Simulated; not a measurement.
# Ni4Ge2Mo6, a composed functional: a self-consistent calculation at fixed positions

Program: an electronic-structure code (development build), plane waves with its own PAW datasets. The cell is a known structure type with other elements put in, at an estimated volume. It was generated, and needn't be a real material.

## Input

Lengths are in Å, energies in eV and positions fractional. Keys for the starting density, mixing and convergence are left out.

```yaml
crystal:
  lattice:
    - [6.036353, 0.0, 0.0]
    - [3.018176, -5.288217, 0.0]
    - [1.916622, 0.0, -5.724188]
  atoms:
    - { symbol: Ni, position: [0.91333, 0.17314, 0.50006] }
    - { symbol: Ni, position: [0.08647, 0.82686, 6.0e-05] }
    - { symbol: Ni, position: [0.26812, 0.49354, 0.49537] }
    - { symbol: Ni, position: [0.76166, 0.50646, 0.99537] }
    - { symbol: Ge, position: [0.61403, 0.82826, 0.47698] }
    - { symbol: Ge, position: [0.44229, 0.17174, 0.97698] }
    - { symbol: Mo, position: [0.3054, 0.1622, 0.35999] }
    - { symbol: Mo, position: [0.4676, 0.8378, 0.85999] }
    - { symbol: Mo, position: [0.63438, 0.50884, 0.36828] }
    - { symbol: Mo, position: [0.14322, 0.49116, 0.86828] }
    - { symbol: Mo, position: [0.9764, 0.8315, 0.37532] }
    - { symbol: Mo, position: [0.8079, 0.1685, 0.87532] }
kpoints:
  mp_grid: { grid: [4, 4, 3], shift: [0.0, 0.0, 0.0] }
magnetization:
  spin_polarized: false
scf:
  occupations: { method: fermi_dirac }
  lower_state_search: "off"
hamiltonian:
  pseudopotentials: { kind: paw }
  xc: { exchange: rpw86, correlation: pbe }
basis:
  ecutwfc: 420
```

## Result

- Free energy: -62076.1851 eV per cell, -5173.0154 eV per atom (its zero depends on the PAW datasets)
- Energy extrapolated to zero smearing: -62076.0448 eV per cell
- Valence electrons: 184
- k-points at the start of the run: 17
- Spin: not polarised

Electrons near each atom are the smooth valence density's integral over a sphere (radii in Å: Ni 1.38, Ge 1.40, Mo 1.40). The spheres may overlap, only waves up to 11 Å⁻¹ are summed, and the values aren't ionic charges.

| Atom | Electrons |
|---|---|
| Ni 1 | 18.98 |
| Ni 2 | 18.98 |
| Ni 3 | 19.03 |
| Ni 4 | 19.03 |
| Ge 5 | 14.95 |
| Ge 6 | 14.95 |
| Mo 7 | 13.29 |
| Mo 8 | 13.29 |
| Mo 9 | 13.55 |
| Mo 10 | 13.55 |
| Mo 11 | 13.51 |
| Mo 12 | 13.51 |

Long-wave Fourier components of the smooth valence density, as its integral over the cell times exp(-iG·r), in electrons:

| h k l | d, Å | Re | Im |
|---|---|---|---|
| 0 1 0 | 5.288 | -5.52 | 0.00 |
| 1 0 0 | 5.034 | 6.37 | 2.66 |
| 1 1 0 | 5.034 | 6.37 | 2.66 |
| 1 0 1 | 4.446 | 1.83 | 3.11 |
| 1 1 1 | 4.446 | -1.83 | -3.11 |
| 0 1 1 | 3.884 | 2.78 | 6.45 |
| 0 1 -1 | 3.884 | -2.78 | 6.45 |
| 1 0 -1 | 3.345 | 0.24 | 3.34 |
| 1 1 -1 | 3.345 | -0.24 | -3.34 |
| 1 2 0 | 3.002 | 1.20 | -0.09 |
| 1 -1 0 | 3.002 | 1.20 | -0.09 |
| 0 0 2 | 2.862 | 67.4 | 50.7 |
| 2 1 0 | 2.862 | 78.2 | 31.9 |
| 1 2 1 | 2.862 | 46.2 | 70.0 |

This state isn't known to be the ground state.
